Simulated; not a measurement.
# Ag4Ba2P8, a composed functional: a self-consistent calculation at fixed positions

Program: an electronic-structure code (development build), plane waves with its own PAW datasets. The cell is a known structure type with other elements put in, at an estimated volume. It was generated, and needn't be a real material.

## Input

Lengths are in Å, energies in eV and positions fractional. Keys for the starting density, mixing and convergence are left out.

```yaml
crystal:
  lattice:
    - [-3.278022, 4.459994, 0.0]
    - [3.278022, 0.0, 10.987267]
    - [3.278022, 4.459994, 0.0]
  atoms:
    - { symbol: Ag, position: [0.28814, 0.57628, 0.96186] }
    - { symbol: Ag, position: [0.96186, 0.92372, 0.28814] }
    - { symbol: Ag, position: [0.71186, 0.42372, 0.03814] }
    - { symbol: Ag, position: [0.03814, 0.07628, 0.71186] }
    - { symbol: Ba, position: [0.125, 0.25, 0.125] }
    - { symbol: Ba, position: [0.875, 0.75, 0.875] }
    - { symbol: P, position: [0.11932, 0.59446, 0.39906] }
    - { symbol: P, position: [0.47514, 0.59446, 0.50648] }
    - { symbol: P, position: [0.50648, 0.90554, 0.47514] }
    - { symbol: P, position: [0.39906, 0.90554, 0.11932] }
    - { symbol: P, position: [0.88068, 0.40554, 0.60094] }
    - { symbol: P, position: [0.52486, 0.40554, 0.49352] }
    - { symbol: P, position: [0.49352, 0.09446, 0.52486] }
    - { symbol: P, position: [0.60094, 0.09446, 0.88068] }
kpoints:
  mp_grid: { grid: [4, 2, 4], shift: [0.0, 0.5, 0.0] }
magnetization:
  spin_polarized: false
scf:
  occupations: { method: fermi_dirac, width: 0.0415 }
  lower_state_search: "off"
hamiltonian:
  pseudopotentials: { kind: paw }
  xc: { exchange: r2scan, correlation: pbe }
basis:
  ecutwfc: 500
```

## Result

- Free energy: -48420.5812 eV per cell, -3458.6129 eV per atom (its zero depends on the PAW datasets)
- Energy extrapolated to zero smearing: -48420.5812 eV per cell
- Valence electrons: 136
- k-points at the start of the run: 10
- Spin: not polarised

Electrons near each atom are the smooth valence density's integral over a sphere (radii in Å: Ag 1.40, Ba 1.40, P 1.39). The spheres may overlap, only waves up to 11 Å⁻¹ are summed, and the values aren't ionic charges.

| Atom | Electrons |
|---|---|
| Ag 1 | 18.23 |
| Ag 2 | 18.23 |
| Ag 3 | 18.23 |
| Ag 4 | 18.23 |
| Ba 5 | 7.31 |
| Ba 6 | 7.31 |
| P 7 | 4.75 |
| P 8 | 4.75 |
| P 9 | 4.75 |
| P 10 | 4.75 |
| P 11 | 4.75 |
| P 12 | 4.75 |
| P 13 | 4.75 |
| P 14 | 4.75 |

Long-wave Fourier components of the smooth valence density, as its integral over the cell times exp(-iG·r), in electrons:

| h k l | d, Å | Re | Im |
|---|---|---|---|
| 0 2 0 | 5.494 | 35.5 | 0.00 |
| 0 0 1 | 5.136 | 18.4 | 0.00 |
| 0 1 1 | 5.136 | -18.4 | 0.00 |
| 1 0 0 | 5.136 | 18.4 | 0.00 |
| 1 -1 0 | 5.136 | 18.4 | 0.00 |
| 0 1 -1 | 4.285 | -32.5 | 0.00 |
| 0 2 1 | 4.285 | 32.5 | 0.00 |
| 1 1 0 | 4.285 | 32.5 | 0.00 |
| 1 -2 0 | 4.285 | 32.5 | 0.00 |
| 1 1 1 | 4.133 | 15.9 | 0.00 |
| 1 -1 1 | 4.133 | -15.9 | 0.00 |
| 0 2 -1 | 3.379 | -25.7 | 0.00 |
| 0 3 1 | 3.379 | 25.7 | 0.00 |
| 1 2 0 | 3.379 | -25.7 | 0.00 |

This state isn't known to be the ground state.
